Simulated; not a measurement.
# P2B2, r2SCAN: a self-consistent calculation at fixed positions

Program: an electronic-structure code (development build), plane waves with its own PAW datasets. The cell is strained, with displaced atoms. It was generated, and needn't be a real material.

## Input

Lengths are in Å, energies in eV and positions fractional. Keys for the starting density, mixing and convergence are left out.

```yaml
crystal:
  lattice:
    - [-4.440284, 2.236177, 2.23592]
    - [2.221488, -0.008399, 2.247011]
    - [2.210905, 2.215519, 0.002184]
  atoms:
    - { symbol: P, position: [0.109122, 0.369879, 0.325902] }
    - { symbol: P, position: [0.60956, 0.899142, 0.859239] }
    - { symbol: B, position: [0.009946, 0.966374, 0.962846] }
    - { symbol: B, position: [0.502016, 0.517387, 0.477857] }
kpoints:
  mp_grid: { grid: [4, 7, 7], shift: [0.0, 0.5, 0.5] }
magnetization:
  spin_polarized: false
scf:
  occupations: { method: gaussian, width: 0.0116 }
  lower_state_search: "off"
hamiltonian:
  pseudopotentials: { kind: paw }
  xc: r2scan
basis:
  ecutwfc: 500
```

## Result

- Free energy: -1832.7660 eV per cell, -458.1915 eV per atom (its zero depends on the PAW datasets)
- Energy extrapolated to zero smearing: -1832.7660 eV per cell
- Valence electrons: 16
- k-points at the start of the run: 99
- Spin: not polarised

Electrons near each atom are the smooth valence density's integral over a sphere (radii in Å: P 1.39, B 1.15). The spheres may overlap, only waves up to 11 Å⁻¹ are summed, and the values aren't ionic charges.

| Atom | Electrons |
|---|---|
| P 1 | 5.41 |
| P 2 | 5.33 |
| B 3 | 3.47 |
| B 4 | 3.46 |

Long-wave Fourier components of the smooth valence density, as its integral over the cell times exp(-iG·r), in electrons:

| h k l | d, Å | Re | Im |
|---|---|---|---|
| 1 0 0 | 5.150 | -0.01 | -0.11 |
| 0 1 0 | 2.705 | 0.14 | 0.21 |
| 0 0 1 | 2.678 | 0.20 | -0.05 |
| 1 -1 -1 | 2.676 | -0.48 | -0.15 |
| 1 -1 0 | 2.582 | 1.96 | 2.24 |
| 2 0 0 | 2.575 | 2.77 | -2.54 |
| 0 1 1 | 2.569 | 1.87 | 2.87 |
| 1 0 -1 | 2.566 | 2.53 | 1.87 |
| 1 1 0 | 2.244 | 0.14 | -0.04 |
| 1 0 1 | 2.223 | 0.21 | -0.18 |
| 2 -1 -1 | 2.218 | 0.06 | -0.54 |
| 1 1 1 | 2.046 | -0.19 | 0.34 |
| 2 -1 0 | 2.046 | 0.04 | -0.32 |
| 2 0 -1 | 2.042 | 0.05 | -0.18 |

This state isn't known to be the ground state.
